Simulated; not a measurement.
# Bi2Rb6, PBEsol: a self-consistent calculation at fixed positions

Program: an electronic-structure code (development build), plane waves with its own PAW datasets. The cell is a known structure type with other elements put in, at an estimated volume. It was generated, and needn't be a real material.

## Input

Lengths are in Å, energies in eV and positions fractional. Keys for the starting density, mixing and convergence are left out.

```yaml
crystal:
  lattice:
    - [3.235319, 5.603731, 0.0]
    - [-3.235319, 5.603731, 0.0]
    - [0.0, 0.0, 11.450871]
  atoms:
    - { symbol: Bi, position: [0.3333, 0.3334, 0.25] }
    - { symbol: Bi, position: [0.6666, 0.6667, 0.75] }
    - { symbol: Rb, position: [0.0, 0.0, 0.25] }
    - { symbol: Rb, position: [0.0, 0.0, 0.75] }
    - { symbol: Rb, position: [0.3333, 0.3334, 0.583] }
    - { symbol: Rb, position: [0.6666, 0.6667, 0.083] }
    - { symbol: Rb, position: [0.3333, 0.3334, 0.917] }
    - { symbol: Rb, position: [0.6667, 0.6667, 0.417] }
kpoints:
  mp_grid: { grid: [3, 3, 2], shift: [0.0, 0.0, 0.0] }
magnetization:
  spin_polarized: false
scf:
  occupations: { method: gaussian, width: 0.1095 }
  lower_state_search: "off"
hamiltonian:
  pseudopotentials: { kind: paw }
  xc: pbesol
basis:
  ecutwfc: 420
```

## Result

- Free energy: -43788.7019 eV per cell, -5473.5877 eV per atom (its zero depends on the PAW datasets)
- Energy extrapolated to zero smearing: -43788.6931 eV per cell
- Valence electrons: 84
- k-points at the start of the run: 10
- Spin: not polarised

Electrons near each atom are the smooth valence density's integral over a sphere (radii in Å: Bi 1.40, Rb 1.40). The spheres may overlap, only waves up to 11 Å⁻¹ are summed, and the values aren't ionic charges.

| Atom | Electrons |
|---|---|
| Bi 1 | 12.86 |
| Bi 2 | 12.86 |
| Rb 3 | 7.46 |
| Rb 4 | 7.46 |
| Rb 5 | 7.45 |
| Rb 6 | 7.45 |
| Rb 7 | 7.45 |
| Rb 8 | 7.45 |

Long-wave Fourier components of the smooth valence density, as its integral over the cell times exp(-iG·r), in electrons:

| h k l | d, Å | Re | Im |
|---|---|---|---|
| 0 0 2 | 5.725 | -25.4 | 0.00 |
| 0 1 0 | 5.604 | -12.6 | 0.01 |
| 1 0 0 | 5.604 | -12.6 | -0.01 |
| 1 1 0 | 5.604 | -12.6 | 0.00 |
| 0 1 1 | 5.033 | -9.49 | 0.00 |
| 0 1 -1 | 5.033 | 9.49 | 0.00 |
| 1 0 1 | 5.033 | -9.49 | -0.01 |
| 1 0 -1 | 5.033 | 9.48 | 0.00 |
| 1 1 1 | 5.033 | 9.50 | 0.00 |
| 1 1 -1 | 5.033 | -9.49 | 0.00 |
| 0 1 2 | 4.005 | -6.54 | 0.00 |
| 0 1 -2 | 4.005 | -6.54 | 0.00 |
| 1 0 2 | 4.005 | -6.54 | 0.00 |
| 1 0 -2 | 4.005 | -6.54 | 0.00 |

This state isn't known to be the ground state.
